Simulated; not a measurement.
# Fe2Cl2O2, r2SCAN +U: a self-consistent calculation at fixed positions

Program: an electronic-structure code (development build), plane waves with its own PAW datasets. The cell is a known structure type with other elements put in, at an estimated volume. It was generated, and needn't be a real material.

## Input

Lengths are in Å, energies in eV and positions fractional. Keys for the starting density, mixing and convergence are left out.

```yaml
crystal:
  lattice:
    - [3.722192, 0.0, 0.0]
    - [0.0, 3.249533, 0.0]
    - [0.0, 0.0, 7.789032]
  atoms:
    - { symbol: Fe, position: [0.0, 0.5, 0.1148], spin: 4.0 }
    - { symbol: Fe, position: [0.5, 0.0, 0.8852], spin: -4.0 }
    - { symbol: Cl, position: [0.0, 0.0, 0.3279] }
    - { symbol: Cl, position: [0.5, 0.5, 0.6721] }
    - { symbol: O, position: [0.0, 0.0, 0.9542] }
    - { symbol: O, position: [0.5, 0.5, 0.0458] }
kpoints:
  mp_grid: { grid: [5, 6, 3], shift: [0.5, 0.0, 0.5] }
magnetization:
  spin_polarized: true
scf:
  occupations: { method: fermi_dirac }
hamiltonian:
  pseudopotentials: { kind: paw }
  xc: r2scan
  hubbard:
    projectors: atomic
    sites: [{ species: Fe, l: d, u_eff: 1.55 }]
    double_counting: amf
basis:
  ecutwfc: 500
```

## Result

- Free energy: -12279.0156 eV per cell, -2046.5026 eV per atom (its zero depends on the PAW datasets)
- Energy extrapolated to zero smearing: -12279.0128 eV per cell
- Valence electrons: 58
- k-points at the start of the run: 24
- Spin: collinear
- Total spin moment of the cell: about 0.0 μB

Electrons near each atom are the smooth valence density's integral over a sphere (radii in Å: Fe 1.40, Cl 1.28, O 0.95). The spheres may overlap, only waves up to 11 Å⁻¹ are summed, and the values aren't ionic charges. The spin moments are the program's own, from other spheres that don't overlap.

| Atom | Electrons | Spin moment, μB |
|---|---|---|
| Fe 1 | 15.84 | 3.78 |
| Fe 2 | 15.84 | -3.78 |
| Cl 3 | 6.29 | 0.20 |
| Cl 4 | 6.29 | -0.20 |
| O 5 | 5.81 | -0.02 |
| O 6 | 5.81 | 0.02 |

Long-wave Fourier components of the smooth valence density, as its integral over the cell times exp(-iG·r), in electrons:

| h k l | d, Å | Re | Im |
|---|---|---|---|
| 0 0 1 | 7.789 | 27.5 | 0.00 |
| 0 0 2 | 3.894 | 6.51 | 0.00 |
| 1 0 1 | 3.358 | 0.00 | -20.0 |
| 1 0 -1 | 3.358 | 0.00 | 20.0 |
| 0 1 1 | 2.999 | 0.00 | 11.0 |
| 0 1 -1 | 2.999 | 0.00 | -11.0 |
| 1 0 2 | 2.691 | 0.00 | -11.5 |
| 1 0 -2 | 2.691 | 0.00 | 11.5 |
| 0 0 3 | 2.596 | -0.71 | 0.00 |
| 0 1 2 | 2.495 | 0.00 | 28.3 |
| 0 1 -2 | 2.495 | 0.00 | -28.3 |
| 1 1 0 | 2.448 | -7.09 | 0.00 |
| 1 -1 0 | 2.448 | -7.09 | 0.00 |
| 1 1 1 | 2.335 | -9.25 | 0.00 |

This state isn't known to be the ground state.
